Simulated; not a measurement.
# Cd2Sn2Li4S8, r2SCAN: a self-consistent calculation at fixed positions

Program: an electronic-structure code (development build), plane waves with its own PAW datasets. The cell is a known structure type with other elements put in, at an estimated volume, with no exact symmetry. It was generated, and needn't be a real material.

## Input

Lengths are in Å, energies in eV and positions fractional. Keys for the starting density, mixing and convergence are left out.

```yaml
crystal:
  lattice:
    - [8.01691292, -0.13487823, -0.25619133]
    - [-0.11940596, 7.23942755, -0.02973411]
    - [-0.21087636, -0.02764601, 6.53655795]
  atoms:
    - { symbol: Cd, position: [0.991642, 0.851592, 0.364993] }
    - { symbol: Cd, position: [0.512958, 0.152186, 0.855498] }
    - { symbol: Sn, position: [0.495081, 0.825879, 0.344743] }
    - { symbol: Sn, position: [0.011248, 0.158979, 0.893627] }
    - { symbol: Li, position: [0.760916, 0.686128, 0.850592] }
    - { symbol: Li, position: [0.733321, 0.335184, 0.405904] }
    - { symbol: Li, position: [0.256615, 0.66905, 0.90289] }
    - { symbol: Li, position: [0.238111, 0.332196, 0.380686] }
    - { symbol: S, position: [0.985288, 0.873433, 0.790115] }
    - { symbol: S, position: [0.507834, 0.135398, 0.265566] }
    - { symbol: S, position: [0.73019, 0.666779, 0.236745] }
    - { symbol: S, position: [0.789158, 0.333368, 0.76016] }
    - { symbol: S, position: [0.269894, 0.70574, 0.274201] }
    - { symbol: S, position: [0.230055, 0.319486, 0.738044] }
    - { symbol: S, position: [0.507188, 0.832143, 0.714791] }
    - { symbol: S, position: [0.979112, 0.185997, 0.217702] }
kpoints:
  mp_grid: { grid: [3, 3, 3], shift: [0.5, 0.0, 0.0] }
magnetization:
  spin_polarized: false
scf:
  occupations: { method: fermi_dirac, width: 0.0359 }
  lower_state_search: "off"
hamiltonian:
  pseudopotentials: { kind: paw }
  xc: r2scan
basis:
  ecutwfc: 500
```

## Result

- Free energy: -36693.2541 eV per cell, -2293.3284 eV per atom (its zero depends on the PAW datasets)
- Energy extrapolated to zero smearing: -36693.2541 eV per cell
- Valence electrons: 128
- k-points at the start of the run: 14
- Spin: not polarised

Electrons near each atom are the smooth valence density's integral over a sphere (radii in Å: Cd 1.40, Sn 1.40, Li 1.40, S 1.32). The spheres may overlap, only waves up to 11 Å⁻¹ are summed, and the values aren't ionic charges.

| Atom | Electrons |
|---|---|
| Cd 1 | 18.60 |
| Cd 2 | 18.63 |
| Sn 3 | 12.85 |
| Sn 4 | 12.82 |
| Li 5 | 2.81 |
| Li 6 | 2.75 |
| Li 7 | 2.52 |
| Li 8 | 2.63 |
| S 9 | 5.54 |
| S 10 | 5.42 |
| S 11 | 5.37 |
| S 12 | 5.43 |
| S 13 | 5.77 |
| S 14 | 5.39 |
| S 15 | 5.42 |
| S 16 | 5.55 |

Long-wave Fourier components of the smooth valence density, as the integral over the cell of the density times exp(-iG·r), in electrons:

| h k l | d, Å | Re | Im |
|---|---|---|---|
| 1 0 0 | 8.001 | 0.55 | 2.90 |
| 0 1 0 | 7.236 | 32.0 | 0.24 |
| 0 0 1 | 6.526 | 1.77 | -1.40 |
| 1 -1 0 | 5.459 | 0.21 | -3.97 |
| 1 1 0 | 5.279 | 0.87 | 4.74 |
| 1 0 -1 | 5.225 | -2.34 | 8.12 |
| 1 0 1 | 4.905 | -3.90 | -6.19 |
| 0 1 -1 | 4.870 | -29.1 | -24.3 |
| 0 1 1 | 4.822 | 32.7 | -25.2 |
| 1 -1 -1 | 4.264 | -5.46 | 6.70 |
| 1 1 -1 | 4.208 | 0.01 | 5.83 |
| 1 -1 1 | 4.114 | -1.80 | -3.69 |
| 1 1 1 | 4.008 | -5.89 | -9.08 |
| 2 0 0 | 4.001 | 42.5 | -0.10 |

This state isn't known to be the ground state.
